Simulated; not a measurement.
# CuGdO2, CAM-B3LYP: a self-consistent calculation at fixed positions

Program: an electronic-structure code (development build), plane waves with its own PAW datasets. The cell is a known structure type with other elements put in, at an estimated volume. It was generated, and needn't be a real material.

## Input

Lengths are in Å, energies in eV and positions fractional. Keys for the starting density, mixing and convergence are left out.

```yaml
crystal:
  lattice:
    - [1.865286, 3.230765, 0.0]
    - [-1.865286, 3.230765, 0.0]
    - [0.0, -2.153843, 5.667156]
  atoms:
    - { symbol: Cu, position: [0.0, 0.0, 0.0], spin: 1.0 }
    - { symbol: Gd, position: [0.5, 0.5, 0.5], spin: -7.0 }
    - { symbol: O, position: [0.108, 0.108, 0.324] }
    - { symbol: O, position: [0.892, 0.892, 0.676] }
kpoints:
  mp_grid: { grid: [3, 3, 2], shift: [0, 0, 0] }
magnetization:
  spin_polarized: true
scf:
  occupations: { method: fermi_dirac }
hamiltonian:
  pseudopotentials: { kind: paw }
  xc: cam_b3lyp
basis:
  ecutwfc: 420
```

## Result

The hybrid ran on the mesh above. Its free energy and density were then corrected to a 6×6×3 mesh, by adding the change that a BLYP run showed between the two meshes.

- Free energy: -17134.7181 eV per cell, -4283.6795 eV per atom (its zero depends on the PAW datasets)
- Valence electrons: 49
- k-points at the start of the run: 8
- Spin: collinear
- Total spin moment of the cell: about -7.0 μB

Electrons near each atom are the smooth valence density's integral over a sphere (radii in Å: Cu 1.40, Gd 1.40, O 0.95). The spheres may overlap, only waves up to 11 Å⁻¹ are summed, and the values aren't ionic charges. The spin moments are the program's own, from other spheres that don't overlap.

| Atom | Electrons | Spin moment, μB |
|---|---|---|
| Cu 1 | 19.01 | 0.00 |
| Gd 2 | 15.60 | -6.88 |
| O 3 | 5.75 | 0.01 |
| O 4 | 5.75 | 0.01 |

Long-wave Fourier components of the smooth valence density, as its integral over the cell times exp(-iG·r), in electrons:

| h k l | d, Å | Re | Im |
|---|---|---|---|
| 0 0 1 | 5.667 | -2.49 | 0.00 |
| 0 1 0 | 3.174 | 11.5 | 0.00 |
| 1 0 0 | 3.174 | 11.5 | 0.00 |
| 1 1 -1 | 3.174 | 11.5 | 0.00 |
| 0 1 -1 | 3.020 | 27.0 | 0.00 |
| 1 0 -1 | 3.020 | 27.0 | 0.00 |
| 1 1 0 | 3.020 | 27.0 | 0.00 |
| 0 0 2 | 2.834 | 19.0 | 0.00 |
| 0 1 1 | 2.572 | 15.1 | 0.00 |
| 1 0 1 | 2.572 | 15.1 | 0.00 |
| 1 1 -2 | 2.572 | 15.1 | 0.00 |
| 0 1 -2 | 2.342 | -2.57 | 0.00 |
| 1 0 -2 | 2.342 | -2.57 | 0.00 |
| 1 1 1 | 2.342 | -2.57 | 0.00 |

This state isn't known to be the ground state.
